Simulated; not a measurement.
# NiPtF6, a composed functional: a self-consistent calculation at fixed positions

Program: an electronic-structure code (development build), plane waves with its own PAW datasets. The cell is a crystal's, with a point defect. It was generated, and needn't be a real material.

## Input

Lengths are in Å, energies in eV and positions fractional. Keys for the starting density, mixing and convergence are left out.

```yaml
crystal:
  lattice:
    - [4.842706, -0.15744, 0.104734]
    - [-2.5577, 4.313935, -0.173236]
    - [-2.369928, 1.361365, 4.215147]
  atoms:
    - { symbol: Ni, position: [0.479486, 0.484617, 0.509317] }
    - { symbol: Pt, position: [0.215935, 0.083132, 0.821846] }
    - { symbol: F, position: [0.882279, 0.368596, 0.794426] }
    - { symbol: F, position: [0.629174, 0.770178, 0.764979] }
    - { symbol: F, position: [0.793358, 0.885665, 0.267623] }
    - { symbol: F, position: [0.113233, 0.639784, 0.242404] }
    - { symbol: F, position: [0.367243, 0.215423, 0.27739] }
    - { symbol: F, position: [0.029691, 0.031766, 0.016179] }
kpoints:
  mp_grid: { grid: [5, 5, 4], shift: [0.5, 0.0, 0.0] }
magnetization:
  spin_polarized: false
scf:
  occupations: { method: gaussian, width: 0.0735 }
  lower_state_search: "off"
hamiltonian:
  pseudopotentials: { kind: paw }
  xc:
    exchange: { pbe: { weight: 1.0, kappa: 0.795, mu: 0.1168 } }
    correlation: pbe
total_charge: 2
basis:
  ecutwfc: 420
```

## Result

- Free energy: -22935.5968 eV per cell, -2866.9496 eV per atom (its zero depends on the PAW datasets)
- Energy extrapolated to zero smearing: -22935.5928 eV per cell
- Valence electrons: 76
- k-points at the start of the run: 51
- Spin: not polarised

Electrons near each atom are the smooth valence density's integral over a sphere (radii in Å: Ni 1.38, Pt 1.40, F 0.96). The spheres may overlap, only waves up to 11 Å⁻¹ are summed, and the values aren't ionic charges.

| Atom | Electrons |
|---|---|
| Ni 1 | 18.07 |
| Pt 2 | 18.21 |
| F 3 | 6.45 |
| F 4 | 6.49 |
| F 5 | 6.48 |
| F 6 | 6.48 |
| F 7 | 6.54 |
| F 8 | 7.29 |

Long-wave Fourier components of the smooth valence density, as its integral over the cell times exp(-iG·r), in electrons:

| h k l | d, Å | Re | Im |
|---|---|---|---|
| 0 0 1 | 4.300 | -2.60 | 6.10 |
| 0 1 0 | 4.082 | 0.68 | -4.83 |
| 1 -1 -1 | 4.011 | -8.86 | -7.35 |
| 1 0 0 | 3.903 | -3.78 | -9.53 |
| 1 -1 0 | 3.699 | 28.6 | -5.99 |
| 0 1 1 | 3.445 | 28.1 | 0.75 |
| 1 0 -1 | 3.439 | 21.6 | -1.73 |
| 0 1 -1 | 2.636 | 13.7 | -3.36 |
| 1 0 1 | 2.541 | 17.9 | -2.99 |
| 1 -1 -2 | 2.505 | 6.99 | -0.28 |
| 1 -2 -1 | 2.502 | 6.50 | -4.24 |
| 2 -1 -1 | 2.416 | -3.51 | 0.64 |
| 1 1 0 | 2.369 | 3.45 | -3.07 |
| 1 -1 1 | 2.281 | -7.31 | -0.27 |

This state isn't known to be the ground state.
